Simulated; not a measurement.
# Sn2Ni2Co2, revPBE: a self-consistent calculation at fixed positions

Program: an electronic-structure code (development build), plane waves with its own PAW datasets. The cell matches entry 1524150 of the Crystallography Open Database, at 0.985 times its volume per atom.

## Input

Lengths are in Å, energies in eV and positions fractional. Keys for the starting density, mixing and convergence are left out.

```yaml
crystal:
  lattice:
    - [2.049952, 3.550617, 0.0]
    - [-2.049952, 3.550617, 0.0]
    - [0.0, 0.0, 5.182598]
  atoms:
    - { symbol: Sn, position: [0.3333, 0.3334, 0.25] }
    - { symbol: Sn, position: [0.6666, 0.6667, 0.75] }
    - { symbol: Ni, position: [0.3333, 0.3334, 0.75] }
    - { symbol: Ni, position: [0.6666, 0.6667, 0.25] }
    - { symbol: Co, position: [0.0, 0.0, 0.0] }
    - { symbol: Co, position: [0.0, 0.0, 0.5] }
kpoints:
  mp_grid: { grid: [5, 5, 4], shift: [0.0, 0.0, 0.0] }
magnetization:
  spin_polarized: false
scf:
  occupations: { method: fermi_dirac }
  lower_state_search: "off"
hamiltonian:
  pseudopotentials: { kind: paw }
  xc: revpbe
basis:
  ecutwfc: 420
```

## Result

- Free energy: -34005.7321 eV per cell, -5667.6220 eV per atom (its zero depends on the PAW datasets)
- Energy extrapolated to zero smearing: -34005.6517 eV per cell
- Valence electrons: 98
- k-points at the start of the run: 27
- Spin: not polarised

Electrons near each atom are the smooth valence density's integral over a sphere (radii in Å: Sn 1.40, Ni 1.38, Co 1.39). The spheres may overlap, only waves up to 11 Å⁻¹ are summed, and the values aren't ionic charges.

| Atom | Electrons |
|---|---|
| Sn 1 | 12.75 |
| Sn 2 | 12.75 |
| Ni 3 | 18.17 |
| Ni 4 | 18.17 |
| Co 5 | 16.86 |
| Co 6 | 16.86 |

Long-wave Fourier components of the smooth valence density, as its integral over the cell times exp(-iG·r), in electrons:

| h k l | d, Å | Re | Im |
|---|---|---|---|
| 0 1 0 | 3.551 | 3.34 | 0.01 |
| 1 0 0 | 3.551 | 3.34 | -0.01 |
| 1 1 0 | 3.551 | 3.36 | 0.00 |
| 0 1 1 | 2.929 | 9.55 | 0.00 |
| 0 1 -1 | 2.929 | -9.55 | 0.00 |
| 1 0 1 | 2.929 | 9.55 | 0.00 |
| 1 0 -1 | 2.929 | -9.55 | 0.00 |
| 1 1 1 | 2.929 | -9.55 | 0.00 |
| 1 1 -1 | 2.929 | 9.55 | 0.00 |
| 0 0 2 | 2.591 | -16.3 | 0.00 |
| 0 1 2 | 2.093 | 36.3 | -0.01 |
| 0 1 -2 | 2.093 | 36.3 | -0.01 |
| 1 0 2 | 2.093 | 36.3 | 0.01 |
| 1 0 -2 | 2.093 | 36.3 | 0.01 |

This state isn't known to be the ground state.
